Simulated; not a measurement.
# SnHgK2Se4, r2SCAN: a self-consistent calculation at fixed positions

Program: an electronic-structure code (development build), plane waves with its own PAW datasets. The cell is strained, with displaced atoms. It was generated, and needn't be a real material.

## Input

Lengths are in Å, energies in eV and positions fractional. Keys for the starting density, mixing and convergence are left out.

```yaml
crystal:
  lattice:
    - [-4.01465, 3.964098, 3.324775]
    - [4.074407, -4.080009, 3.528711]
    - [4.039709, 4.105067, -3.459339]
  atoms:
    - { symbol: Sn, position: [0.514923, 0.513717, 0.015044] }
    - { symbol: Hg, position: [0.993553, 0.992008, 0.00101] }
    - { symbol: K, position: [0.500438, 0.003069, 0.500885] }
    - { symbol: K, position: [0.99455, 0.491087, 0.49854] }
    - { symbol: Se, position: [0.562667, 0.563907, 0.650414] }
    - { symbol: Se, position: [0.436817, 0.086262, 0.003334] }
    - { symbol: Se, position: [0.903163, 0.907431, 0.334157] }
    - { symbol: Se, position: [0.083228, 0.422544, 0.986878] }
kpoints:
  mp_grid: { grid: [4, 4, 3], shift: [0.5, 0.5, 0.5] }
magnetization:
  spin_polarized: false
scf:
  occupations: { method: fermi_dirac, width: 0.1319 }
  lower_state_search: "off"
hamiltonian:
  pseudopotentials: { kind: paw }
  xc: r2scan
basis:
  ecutwfc: 500
```

## Result

- Free energy: -44870.6003 eV per cell, -5608.8250 eV per atom (its zero depends on the PAW datasets)
- Energy extrapolated to zero smearing: -44870.6000 eV per cell
- Valence electrons: 116
- k-points at the start of the run: 24
- Spin: not polarised

Electrons near each atom are the smooth valence density's integral over a sphere (radii in Å: Sn 1.40, Hg 1.40, K 1.40, Se 1.40). The spheres may overlap, only waves up to 11 Å⁻¹ are summed, and the values aren't ionic charges.

| Atom | Electrons |
|---|---|
| Sn 1 | 12.28 |
| Hg 2 | 18.63 |
| K 3 | 7.82 |
| K 4 | 7.83 |
| Se 5 | 15.03 |
| Se 6 | 15.01 |
| Se 7 | 15.15 |
| Se 8 | 15.05 |

Long-wave Fourier components of the smooth valence density, as its integral over the cell times exp(-iG·r), in electrons:

| h k l | d, Å | Re | Im |
|---|---|---|---|
| 0 0 1 | 5.739 | 27.2 | -1.07 |
| 1 -1 0 | 5.701 | 26.7 | 0.84 |
| 0 1 -1 | 5.310 | 4.37 | 2.28 |
| 0 1 0 | 5.279 | 4.09 | 0.65 |
| 1 0 -1 | 5.189 | 3.59 | 0.17 |
| 1 0 0 | 5.136 | 3.43 | 2.92 |
| 1 -1 -1 | 4.056 | 10.2 | 2.05 |
| 1 -1 1 | 4.033 | 8.34 | -2.05 |
| 1 1 -1 | 3.425 | -13.2 | 0.29 |
| 1 -2 1 | 3.239 | 4.88 | -34.1 |
| 1 -2 0 | 3.238 | 3.74 | -35.5 |
| 0 1 -2 | 3.231 | 3.70 | -32.2 |
| 0 1 1 | 3.211 | 7.95 | -32.1 |
| 1 0 -2 | 3.209 | 3.40 | -34.8 |

This state isn't known to be the ground state.
